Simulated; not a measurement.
# Eu2O6NH3, PBE: a self-consistent calculation at fixed positions

Program: an electronic-structure code (development build), plane waves with its own PAW datasets. The cell is a known structure type with other elements put in, then strained and with its atoms displaced. It was generated, and needn't be a real material.

## Input

Lengths are in Å, energies in eV and positions fractional. Keys for the starting density, mixing and convergence are left out.

```yaml
crystal:
  lattice:
    - [3.223167, 5.587897, -0.063192]
    - [-3.28716, 5.624844, 0.078489]
    - [-0.076347, 0.004759, 3.565478]
  atoms:
    - { symbol: Eu, position: [0.665151, 0.669941, 0.002146] }
    - { symbol: Eu, position: [0.331629, 0.331407, 0.998297] }
    - { symbol: O, position: [0.995627, 0.193651, 0.998052] }
    - { symbol: O, position: [0.184551, 0.813541, 0.999644] }
    - { symbol: O, position: [0.808416, 0.99957, 0.003145] }
    - { symbol: "N", position: [0.002714, 0.998779, 0.993341] }
    - { symbol: O, position: [0.455319, 0.005211, 0.502124] }
    - { symbol: O, position: [0.997302, 0.551632, 0.504107] }
    - { symbol: O, position: [0.545239, 0.455653, 0.518031] }
    - { symbol: H, position: [0.299808, 0.012983, 0.496378] }
    - { symbol: H, position: [0.995904, 0.691811, 0.498322] }
    - { symbol: H, position: [0.699555, 0.301818, 0.499448] }
kpoints:
  mp_grid: { grid: [3, 3, 5], shift: [0.0, 0.0, 0.0] }
magnetization:
  spin_polarized: false
scf:
  occupations: { method: fermi_dirac, width: 0.0533 }
  lower_state_search: "off"
hamiltonian:
  pseudopotentials: { kind: paw }
  xc: pbe
basis:
  ecutwfc: 420
```

## Result

- Free energy: -21358.2825 eV per cell, -1779.8569 eV per atom (its zero depends on the PAW datasets)
- Energy extrapolated to zero smearing: -21358.0804 eV per cell
- Valence electrons: 78
- k-points at the start of the run: 23
- Spin: not polarised

Electrons near each atom are the smooth valence density's integral over a sphere (radii in Å: Eu 1.40, O 0.95, N 1.02, H 0.66). The spheres may overlap, only waves up to 11 Å⁻¹ are summed, and the values aren't ionic charges.

| Atom | Electrons |
|---|---|
| Eu 1 | 14.73 |
| Eu 2 | 14.73 |
| O 3 | 6.03 |
| O 4 | 6.15 |
| O 5 | 6.03 |
| N 6 | 7.06 |
| O 7 | 5.82 |
| O 8 | 5.89 |
| O 9 | 5.79 |
| H 10 | 1.04 |
| H 11 | 1.24 |
| H 12 | 0.96 |

Long-wave Fourier components of the smooth valence density, as its integral over the cell times exp(-iG·r), in electrons:

| h k l | d, Å | Re | Im |
|---|---|---|---|
| 0 1 0 | 5.655 | -4.69 | -0.01 |
| 1 1 0 | 5.606 | -5.66 | 0.28 |
| 1 0 0 | 5.599 | -4.93 | 0.19 |
| 0 0 1 | 3.563 | 23.5 | 0.77 |
| 1 2 0 | 3.257 | 17.6 | -0.94 |
| 1 -1 0 | 3.253 | 18.0 | -1.37 |
| 2 1 0 | 3.225 | 18.1 | 1.37 |
| 0 1 1 | 3.068 | 5.63 | -0.47 |
| 1 0 -1 | 3.056 | 4.92 | 0.19 |
| 1 1 1 | 3.010 | 4.70 | 0.28 |
| 1 1 -1 | 3.004 | 4.88 | -0.76 |
| 0 1 -1 | 2.963 | 4.84 | 0.43 |
| 1 0 1 | 2.958 | 5.16 | -0.28 |
| 0 2 0 | 2.827 | 2.24 | -0.30 |

This state isn't known to be the ground state.
